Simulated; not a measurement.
# Bi2Cl4Cu2S2, a composed functional: a self-consistent calculation at fixed positions

Program: an electronic-structure code (development build), plane waves with its own PAW datasets. The cell is strained, with displaced atoms. It was generated, and needn't be a real material.

## Input

Lengths are in Å, energies in eV and positions fractional. Keys for the starting density, mixing and convergence are left out.

```yaml
crystal:
  lattice:
    - [4.090165, 0.01979, 0.048756]
    - [2.013206, -6.490683, 0.057103]
    - [-0.105607, 0.044007, -8.692131]
  atoms:
    - { symbol: Bi, position: [0.301409, 0.398227, 0.748198] }
    - { symbol: Bi, position: [0.683675, 0.591409, 0.241288] }
    - { symbol: Cl, position: [0.378445, 0.309134, 0.4464] }
    - { symbol: Cl, position: [0.632853, 0.703757, 0.942928] }
    - { symbol: Cl, position: [0.64701, 0.700584, 0.573186] }
    - { symbol: Cl, position: [0.353022, 0.270032, 0.062085] }
    - { symbol: Cu, position: [0.02421, 0.015926, 0.488242] }
    - { symbol: Cu, position: [0.010907, 0.993896, 0.001263] }
    - { symbol: S, position: [0.955572, 0.124202, 0.753826] }
    - { symbol: S, position: [0.051557, 0.895522, 0.254839] }
kpoints:
  mp_grid: { grid: [5, 3, 2], shift: [0.5, 0.5, 0.0] }
magnetization:
  spin_polarized: false
scf:
  occupations: { method: fermi_dirac }
  lower_state_search: "off"
hamiltonian:
  pseudopotentials: { kind: paw }
  xc: { exchange: r2scan, correlation: pbe }
total_charge: 2
basis:
  ecutwfc: 500
```

## Result

- Free energy: -44245.7735 eV per cell, -4424.5773 eV per atom (its zero depends on the PAW datasets)
- Energy extrapolated to zero smearing: -44245.6828 eV per cell
- Valence electrons: 106
- k-points at the start of the run: 16
- Spin: not polarised

Electrons near each atom are the smooth valence density's integral over a sphere (radii in Å: Bi 1.40, Cl 1.28, Cu 1.40, S 1.32). The spheres may overlap, only waves up to 11 Å⁻¹ are summed, and the values aren't ionic charges.

| Atom | Electrons |
|---|---|
| Bi 1 | 12.38 |
| Bi 2 | 12.32 |
| Cl 3 | 6.13 |
| Cl 4 | 6.13 |
| Cl 5 | 6.09 |
| Cl 6 | 6.11 |
| Cu 7 | 18.10 |
| Cu 8 | 18.07 |
| S 9 | 5.26 |
| S 10 | 5.28 |

Long-wave Fourier components of the smooth valence density, as its integral over the cell times exp(-iG·r), in electrons:

| h k l | d, Å | Re | Im |
|---|---|---|---|
| 0 0 1 | 8.690 | 0.71 | -0.89 |
| 0 1 0 | 6.500 | 15.7 | -2.27 |
| 0 1 -1 | 5.231 | -9.92 | 4.35 |
| 0 1 1 | 5.180 | 11.8 | 0.80 |
| 0 0 2 | 4.345 | 18.1 | 0.10 |
| 1 0 0 | 3.912 | 19.4 | -3.76 |
| 1 1 0 | 3.890 | 23.1 | -5.61 |
| 0 1 -2 | 3.630 | 36.6 | -3.62 |
| 0 1 2 | 3.595 | 37.9 | 2.27 |
| 1 0 -1 | 3.594 | -9.74 | 1.98 |
| 1 1 -1 | 3.585 | 9.23 | 4.45 |
| 1 0 1 | 3.541 | 9.96 | 0.82 |
| 1 1 1 | 3.516 | -10.6 | -1.51 |
| 0 2 0 | 3.250 | 23.1 | -2.32 |

This state isn't known to be the ground state.
